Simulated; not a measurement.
# S2KCr, r2SCAN +U: a self-consistent calculation at fixed positions

Program: an electronic-structure code (development build), plane waves with its own PAW datasets. The cell is strained, with displaced atoms. It was generated, and needn't be a real material.

## Input

Lengths are in Å, energies in eV and positions fractional. Keys for the starting density, mixing and convergence are left out.

```yaml
crystal:
  lattice:
    - [3.581149, 0.084463, -0.03675]
    - [-1.717427, 2.973511, 0.086945]
    - [-0.12041, -1.856134, 7.176863]
  atoms:
    - { symbol: S, position: [0.399228, 0.488704, 0.84349] }
    - { symbol: S, position: [0.771955, 0.433883, 0.136085] }
    - { symbol: K, position: [0.474789, 0.00564, 0.508962] }
    - { symbol: Cr, position: [0.003399, 0.939804, 0.988966] }
kpoints:
  mp_grid: { grid: [6, 6, 3], shift: [0.0, 0.0, 0.0] }
magnetization:
  spin_polarized: true
scf:
  occupations: { method: fermi_dirac }
hamiltonian:
  pseudopotentials: { kind: paw }
  xc: r2scan
  hubbard:
    projectors: all-electron-ortho-atomic
    sites: [{ species: Cr, l: d, u_eff: 1.93 }]
basis:
  ecutwfc: 500
```

## Result

- Free energy: -6738.2595 eV per cell, -1684.5649 eV per atom (its zero depends on the PAW datasets)
- Energy extrapolated to zero smearing: -6738.2593 eV per cell
- Valence electrons: 35
- k-points at the start of the run: 56
- Spin: collinear
- Total spin moment of the cell: about 3.0 μB

Electrons near each atom are the smooth valence density's integral over a sphere (radii in Å: S 1.32, K 1.40, Cr 1.40). The spheres may overlap, only waves up to 11 Å⁻¹ are summed, and the values aren't ionic charges. The spin moments are the program's own, from other spheres that don't overlap.

| Atom | Electrons | Spin moment, μB |
|---|---|---|
| S 1 | 5.77 | -0.04 |
| S 2 | 5.70 | -0.06 |
| K 3 | 7.88 | 0.01 |
| Cr 4 | 14.12 | 2.49 |

Eigenvalues of the Hubbard occupation matrices (spin up; spin down):

- Cr 4 3d: 0.48 0.53 0.97 0.97 0.98; 0.09 0.10 0.11 0.25 0.37

Long-wave Fourier components of the smooth valence density, as the integral over the cell of the density times exp(-iG·r), in electrons:

| h k l | d, Å | Re | Im |
|---|---|---|---|
| 0 0 1 | 7.216 | 11.4 | 1.75 |
| 0 0 2 | 3.608 | 14.0 | 0.54 |
| 1 0 0 | 3.112 | 2.51 | 0.08 |
| 1 0 -1 | 3.015 | 9.98 | 3.30 |
| 1 -1 0 | 3.000 | 4.54 | -5.47 |
| 0 1 -1 | 2.964 | 1.49 | 2.32 |
| 0 1 0 | 2.935 | 8.53 | 2.04 |
| 1 -1 1 | 2.872 | 11.0 | -0.15 |
| 1 0 1 | 2.723 | 15.4 | -0.16 |
| 1 -1 -1 | 2.679 | 14.8 | -5.76 |
| 0 1 -2 | 2.582 | 14.2 | 2.53 |
| 1 0 -2 | 2.538 | 1.86 | -0.56 |
| 0 1 1 | 2.526 | 0.71 | 3.16 |
| 1 -1 2 | 2.427 | 1.09 | -0.32 |

This state isn't known to be the ground state.
